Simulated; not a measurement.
# Pb4BSc3Na, a composed functional: a self-consistent calculation at fixed positions

Program: an electronic-structure code (development build), plane waves with its own PAW datasets. The cell is a stack of two films. It was generated, and needn't be a real material.

## Input

Lengths are in Å, energies in eV and positions fractional. Keys for the starting density, mixing and convergence are left out.

```yaml
crystal:
  lattice:
    - [4.748209, 0.000552, 0.000415]
    - [-0.000552, -4.750172, -0.000988]
    - [0.000901, 0.002142, 10.295631]
  atoms:
    - { symbol: Pb, position: [0.179121, 0.962521, 0.119152] }
    - { symbol: B, position: [0.656262, 0.441226, 0.314949] }
    - { symbol: Sc, position: [0.684069, 0.960511, 0.332266] }
    - { symbol: Sc, position: [0.164986, 0.398696, 0.32884] }
    - { symbol: Sc, position: [0.671418, 0.455129, 0.111729] }
    - { symbol: Na, position: [0.778489, 0.515916, 0.57962] }
    - { symbol: Pb, position: [0.289892, 0.53287, 0.846042] }
    - { symbol: Pb, position: [0.810081, 0.968289, 0.819579] }
    - { symbol: Pb, position: [0.292622, 0.010941, 0.593861] }
kpoints:
  mp_grid: { grid: [4, 4, 2], shift: [0.5, 0.5, 0.0] }
magnetization:
  spin_polarized: false
scf:
  occupations: { method: gaussian, width: 0.0961 }
  lower_state_search: "off"
hamiltonian:
  pseudopotentials: { kind: paw }
  xc: { exchange: r2scan, correlation: pbe }
basis:
  ecutwfc: 500
```

## Result

- Free energy: -55744.3224 eV per cell, -6193.8136 eV per atom (its zero depends on the PAW datasets)
- Energy extrapolated to zero smearing: -55744.3121 eV per cell
- Valence electrons: 101
- k-points at the start of the run: 16
- Spin: not polarised

Electrons near each atom are the smooth valence density's integral over a sphere (radii in Å: Pb 1.40, B 1.15, Sc 1.40, Na 1.40). The spheres may overlap, only waves up to 11 Å⁻¹ are summed, and the values aren't ionic charges.

| Atom | Electrons |
|---|---|
| Pb 1 | 12.12 |
| B 2 | 2.92 |
| Sc 3 | 9.48 |
| Sc 4 | 9.49 |
| Sc 5 | 9.51 |
| Na 6 | 8.30 |
| Pb 7 | 11.97 |
| Pb 8 | 11.98 |
| Pb 9 | 12.02 |

Long-wave Fourier components of the smooth valence density, as its integral over the cell times exp(-iG·r), in electrons:

| h k l | d, Å | Re | Im |
|---|---|---|---|
| 0 0 1 | 10.296 | 0.86 | -2.20 |
| 0 0 2 | 5.148 | -11.4 | -1.20 |
| 0 1 0 | 4.750 | 4.38 | 0.57 |
| 1 0 0 | 4.748 | -0.04 | -2.79 |
| 0 1 -1 | 4.314 | 4.80 | 1.61 |
| 0 1 1 | 4.312 | -8.35 | 5.61 |
| 1 0 1 | 4.312 | 3.51 | -2.07 |
| 1 0 -1 | 4.311 | -0.17 | -2.79 |
| 0 1 -2 | 3.492 | -2.22 | 5.68 |
| 1 0 2 | 3.490 | -5.22 | -1.50 |
| 0 1 2 | 3.490 | -2.76 | -5.30 |
| 1 0 -2 | 3.490 | 2.05 | -3.14 |
| 0 0 3 | 3.432 | -8.60 | 4.17 |
| 1 -1 0 | 3.359 | 5.86 | -2.97 |

This state isn't known to be the ground state.
